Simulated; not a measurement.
# B3N6LiLa4, a composed functional: a self-consistent calculation at fixed positions

Program: an electronic-structure code (development build), plane waves with its own PAW datasets. The cell is a known structure type with other elements put in, at an estimated volume. It was generated, and needn't be a real material.

## Input

Lengths are in Å, energies in eV and positions fractional. Keys for the starting density, mixing and convergence are left out.

```yaml
crystal:
  lattice:
    - [-3.767557, 3.767557, 3.767557]
    - [3.767557, -3.767557, 3.767557]
    - [3.767557, 3.767557, -3.767557]
  atoms:
    - { symbol: B, position: [0.0, 0.5, 0.5] }
    - { symbol: B, position: [0.5, 0.0, 0.5] }
    - { symbol: B, position: [0.5, 0.5, 0.0] }
    - { symbol: "N", position: [0.0, 0.3179, 0.3179] }
    - { symbol: "N", position: [0.3179, 0.0, 0.3179] }
    - { symbol: "N", position: [0.0, 0.6821, 0.6821] }
    - { symbol: "N", position: [0.6821, 0.0, 0.6821] }
    - { symbol: "N", position: [0.3179, 0.3179, 0.0] }
    - { symbol: "N", position: [0.6821, 0.6821, 0.0] }
    - { symbol: Li, position: [0.0, 0.0, 0.0] }
    - { symbol: La, position: [0.5, 0.5, 0.5] }
    - { symbol: La, position: [0.5, 0.0, 0.0] }
    - { symbol: La, position: [0.0, 0.0, 0.5] }
    - { symbol: La, position: [0.0, 0.5, 0.0] }
kpoints:
  mp_grid: { grid: [4, 4, 4], shift: [0.0, 0.0, 0.0] }
magnetization:
  spin_polarized: false
scf:
  occupations: { method: fermi_dirac, width: 0.132 }
  lower_state_search: "off"
hamiltonian:
  pseudopotentials: { kind: paw }
  xc: { exchange: r2scan, correlation: pbesol }
basis:
  ecutwfc: 500
```

## Result

- Free energy: -28109.6071 eV per cell, -2007.8291 eV per atom (its zero depends on the PAW datasets)
- Energy extrapolated to zero smearing: -28109.4255 eV per cell
- Valence electrons: 86
- k-points at the start of the run: 8
- Spin: not polarised

Electrons near each atom are the smooth valence density's integral over a sphere (radii in Å: B 1.15, N 1.02, Li 1.40, La 1.40). The spheres may overlap, only waves up to 11 Å⁻¹ are summed, and the values aren't ionic charges.

| Atom | Electrons |
|---|---|
| B 1 | 4.20 |
| B 2 | 4.20 |
| B 3 | 4.20 |
| N 4 | 5.10 |
| N 5 | 5.10 |
| N 6 | 5.10 |
| N 7 | 5.10 |
| N 8 | 5.10 |
| N 9 | 5.10 |
| Li 10 | 2.71 |
| La 11 | 8.23 |
| La 12 | 8.23 |
| La 13 | 8.23 |
| La 14 | 8.23 |

Long-wave Fourier components of the smooth valence density, as its integral over the cell times exp(-iG·r), in electrons:

| h k l | d, Å | Re | Im |
|---|---|---|---|
| 0 0 1 | 5.328 | 1.77 | 0.00 |
| 0 1 0 | 5.328 | 1.77 | 0.00 |
| 0 1 -1 | 5.328 | 1.77 | 0.00 |
| 1 0 0 | 5.328 | 1.77 | 0.00 |
| 1 0 -1 | 5.328 | 1.77 | 0.00 |
| 1 -1 0 | 5.328 | 1.77 | 0.00 |
| 1 -1 -1 | 3.768 | -4.25 | 0.00 |
| 1 1 -1 | 3.768 | -4.25 | 0.00 |
| 1 -1 1 | 3.768 | -4.25 | 0.00 |
| 0 1 1 | 3.076 | -10.2 | 0.00 |
| 0 1 -2 | 3.076 | -10.2 | 0.00 |
| 0 2 -1 | 3.076 | -10.2 | 0.00 |
| 1 0 1 | 3.076 | -10.2 | 0.00 |
| 1 0 -2 | 3.076 | -10.2 | 0.00 |

This state isn't known to be the ground state.
